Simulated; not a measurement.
# Li6Cu3O6, r2SCAN: a self-consistent calculation at fixed positions

Program: an electronic-structure code (development build), plane waves with its own PAW datasets. The cell is a slab in vacuum. It was generated, and needn't be a real material.

## Input

Lengths are in Å, energies in eV and positions fractional. Keys for the starting density, mixing and convergence are left out.

```yaml
crystal:
  lattice:
    - [2.820096, 0.0, 0.0]
    - [-0.128237, 3.518142, 0.0]
    - [0.0, 0.0, 26.232239]
  atoms:
    - { symbol: Li, position: [0.693076, 0.16506, 0.011172] }
    - { symbol: Li, position: [0.200857, 0.708399, 0.189667] }
    - { symbol: Li, position: [0.762233, 0.250768, 0.362827] }
    - { symbol: Li, position: [0.198627, 0.664664, 0.034983] }
    - { symbol: Li, position: [0.676851, 0.204124, 0.217009] }
    - { symbol: Li, position: [0.271544, 0.776719, 0.38686] }
    - { symbol: Cu, position: [0.692023, 0.203957, 0.114608] }
    - { symbol: Cu, position: [0.247371, 0.741881, 0.28641] }
    - { symbol: Cu, position: [0.759688, 0.289236, 0.461038] }
    - { symbol: O, position: [0.207974, 0.219632, 0.15914] }
    - { symbol: O, position: [0.720241, 0.759153, 0.33468] }
    - { symbol: O, position: [0.294111, 0.292614, 0.513627] }
    - { symbol: O, position: [0.203382, 0.189891, 0.063317] }
    - { symbol: O, position: [0.737746, 0.729774, 0.234748] }
    - { symbol: O, position: [0.280918, 0.308934, 0.413912] }
kpoints:
  mp_grid: { grid: [6, 5, 1], shift: [0.5, 0.5, 0.0] }
magnetization:
  spin_polarized: false
scf:
  occupations: { method: fermi_dirac, width: 0.022 }
  lower_state_search: "off"
hamiltonian:
  pseudopotentials: { kind: paw }
  xc: r2scan
basis:
  ecutwfc: 500
```

## Result

- Free energy: -24536.8722 eV per cell, -1635.7915 eV per atom (its zero depends on the PAW datasets)
- Energy extrapolated to zero smearing: -24536.8684 eV per cell
- Valence electrons: 111
- k-points at the start of the run: 15
- Spin: not polarised

Electrons near each atom are the smooth valence density's integral over a sphere (radii in Å: Li 1.40, Cu 1.40, O 0.95). The spheres may overlap, only waves up to 11 Å⁻¹ are summed, and the values aren't ionic charges.

| Atom | Electrons |
|---|---|
| Li 1 | 3.20 |
| Li 2 | 4.47 |
| Li 3 | 4.06 |
| Li 4 | 3.46 |
| Li 5 | 4.20 |
| Li 6 | 4.20 |
| Cu 7 | 19.55 |
| Cu 8 | 19.32 |
| Cu 9 | 19.19 |
| O 10 | 5.79 |
| O 11 | 5.78 |
| O 12 | 5.39 |
| O 13 | 5.75 |
| O 14 | 5.80 |
| O 15 | 5.80 |

Long-wave Fourier components of the smooth valence density, as its integral over the cell times exp(-iG·r), in electrons:

| h k l | d, Å | Re | Im |
|---|---|---|---|
| 0 0 1 | 26.232 | -9.89 | -67.2 |
| 0 0 2 | 13.116 | 4.43 | -2.03 |
| 0 0 3 | 8.744 | -12.4 | -20.9 |
| 0 0 4 | 6.558 | 5.13 | -3.51 |
| 0 0 5 | 5.246 | -26.5 | -15.5 |
| 0 0 6 | 4.372 | -3.16 | 28.0 |
| 0 0 7 | 3.748 | 12.2 | -2.72 |
| 0 1 0 | 3.518 | -0.40 | -23.0 |
| 0 1 1 | 3.487 | 14.4 | -2.16 |
| 0 1 -1 | 3.487 | 8.62 | 1.15 |
| 0 1 2 | 3.398 | -23.6 | -51.4 |
| 0 1 -2 | 3.398 | 18.2 | -33.8 |
| 0 0 8 | 3.279 | 3.58 | 1.77 |
| 0 1 3 | 3.264 | -42.3 | 34.7 |

This state isn't known to be the ground state.
